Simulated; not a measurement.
# KAg2GaS4, PBE: a self-consistent calculation at fixed positions

Program: an electronic-structure code (development build), plane waves with its own PAW datasets. The cell is a known structure type with other elements put in, then strained and with its atoms displaced. It was generated, and needn't be a real material.

## Input

Lengths are in Å, energies in eV and positions fractional. Keys for the starting density, mixing and convergence are left out.

```yaml
crystal:
  lattice:
    - [-3.319998, 3.416155, 4.072008]
    - [3.39001, -3.384716, 4.103394]
    - [3.232974, 3.297692, -4.046428]
  atoms:
    - { symbol: K, position: [0.497525, 0.498265, 0.995818] }
    - { symbol: Ag, position: [0.748205, 0.246469, 0.499969] }
    - { symbol: Ag, position: [0.238747, 0.773306, 0.512612] }
    - { symbol: Ga, position: [0.96954, 0.012391, 0.009987] }
    - { symbol: S, position: [0.293737, 0.331762, 0.363534] }
    - { symbol: S, position: [0.667858, 0.04946, 0.013498] }
    - { symbol: S, position: [0.937629, 0.962808, 0.63869] }
    - { symbol: S, position: [0.056227, 0.683345, 0.984978] }
kpoints:
  mp_grid: { grid: [4, 4, 4], shift: [0.0, 0.0, 0.0] }
magnetization:
  spin_polarized: false
scf:
  occupations: { method: tetrahedron }
  lower_state_search: "off"
hamiltonian:
  pseudopotentials: { kind: paw }
  xc: pbe
basis:
  ecutwfc: 420
```

## Result

- Free energy: -24111.5976 eV per cell, -3013.9497 eV per atom (its zero depends on the PAW datasets)
- Valence electrons: 84
- k-points at the start of the run: 36
- Spin: not polarised

Electrons near each atom are the smooth valence density's integral over a sphere (radii in Å: K 1.40, Ag 1.40, Ga 1.40, S 1.32). The spheres may overlap, only waves up to 11 Å⁻¹ are summed, and the values aren't ionic charges.

| Atom | Electrons |
|---|---|
| K 1 | 7.84 |
| Ag 2 | 17.95 |
| Ag 3 | 17.90 |
| Ga 4 | 13.43 |
| S 5 | 5.42 |
| S 6 | 5.61 |
| S 7 | 5.43 |
| S 8 | 5.31 |

Long-wave Fourier components of the smooth valence density, as its integral over the cell times exp(-iG·r), in electrons:

| h k l | d, Å | Re | Im |
|---|---|---|---|
| 1 0 0 | 5.208 | 9.89 | 1.76 |
| 0 1 0 | 5.189 | 11.5 | -1.27 |
| 0 1 -1 | 5.167 | 8.10 | 0.10 |
| 1 0 -1 | 5.102 | 5.75 | 2.07 |
| 1 -1 0 | 4.776 | -11.7 | 1.28 |
| 0 0 1 | 4.653 | -10.9 | 0.80 |
| 1 1 -1 | 4.087 | -15.0 | 1.10 |
| 1 -1 1 | 3.356 | 34.0 | 3.01 |
| 1 -1 -1 | 3.310 | 31.9 | 5.81 |
| 0 2 -1 | 3.116 | 38.8 | -11.8 |
| 1 1 0 | 3.098 | 39.5 | 9.69 |
| 2 0 -1 | 3.095 | 40.3 | -2.86 |
| 1 1 -2 | 3.044 | 38.9 | 12.2 |
| 1 -2 1 | 2.838 | 5.31 | 8.20 |

This state isn't known to be the ground state.
